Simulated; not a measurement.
# CsO2Cu3, PBE +U: a self-consistent calculation at fixed positions

Program: an electronic-structure code (development build), plane waves with its own PAW datasets. The cell is strained, with displaced atoms. It was generated, and needn't be a real material. It carries a charge of -1 e.

## Input

Lengths are in Å, energies in eV and positions fractional. Keys for the starting density, mixing and convergence are left out.

```yaml
crystal:
  lattice:
    - [2.522185, 4.452311, -0.001649]
    - [-2.660273, 4.532036, 0.000878]
    - [-0.00262, -0.000461, 5.368682]
  atoms:
    - { symbol: Cs, position: [0.001845, 0.996639, 0.49553] }
    - { symbol: O, position: [0.336251, 0.330931, 0.198488] }
    - { symbol: O, position: [0.670424, 0.666104, 0.810676] }
    - { symbol: Cu, position: [0.496683, 0.996834, 0.000352] }
    - { symbol: Cu, position: [0.500656, 0.500001, 0.999255] }
    - { symbol: Cu, position: [0.998037, 0.498874, 0.000753] }
kpoints:
  mp_grid: { grid: [4, 4, 4], shift: [0.5, 0.5, 0.0] }
magnetization:
  spin_polarized: true
scf:
  occupations: { method: cold, width: 0.0736 }
hamiltonian:
  pseudopotentials: { kind: paw }
  xc: pbe
  hubbard:
    projectors: all-electron-ortho-atomic
    sites: [{ species: Cu, l: d, u: 5.56, j: 0.66 }]
    double_counting: amf
total_charge: -1
basis:
  ecutwfc: 420
```

## Result

- Free energy: -26671.8815 eV per cell, -4445.3136 eV per atom (its zero depends on the PAW datasets)
- Energy extrapolated to zero smearing: -26671.8818 eV per cell
- Valence electrons: 79
- k-points at the start of the run: 32
- Spin: collinear, with every site's spin moment under 0.01 μB

Electrons near each atom are the smooth valence density's integral over a sphere (radii in Å: Cs 1.40, O 0.95, Cu 1.40). The spheres may overlap, only waves up to 11 Å⁻¹ are summed, and the values aren't ionic charges.

| Atom | Electrons |
|---|---|
| Cs 1 | 6.76 |
| O 2 | 5.72 |
| O 3 | 5.77 |
| Cu 4 | 19.27 |
| Cu 5 | 19.31 |
| Cu 6 | 19.45 |

Long-wave Fourier components of the smooth valence density, as the integral over the cell of the density times exp(-iG·r), in electrons:

| h k l | d, Å | Re | Im |
|---|---|---|---|
| 0 0 1 | 5.369 | 49.6 | -0.32 |
| 0 1 0 | 4.548 | -16.6 | 0.26 |
| 1 1 0 | 4.491 | -16.7 | -0.95 |
| 1 0 0 | 4.429 | -16.6 | -0.04 |
| 0 1 1 | 3.472 | -28.6 | 0.17 |
| 0 1 -1 | 3.469 | -13.0 | 0.50 |
| 1 1 -1 | 3.445 | -28.4 | -1.27 |
| 1 1 1 | 3.444 | -13.0 | -1.21 |
| 1 0 -1 | 3.418 | -12.9 | 0.24 |
| 1 0 1 | 3.415 | -28.3 | 0.23 |
| 0 0 2 | 2.684 | 37.2 | 0.43 |
| 1 2 0 | 2.627 | -3.35 | -0.36 |
| 1 -1 0 | 2.590 | -3.46 | -0.45 |
| 2 1 0 | 2.558 | -3.54 | 0.24 |

This state isn't known to be the ground state.
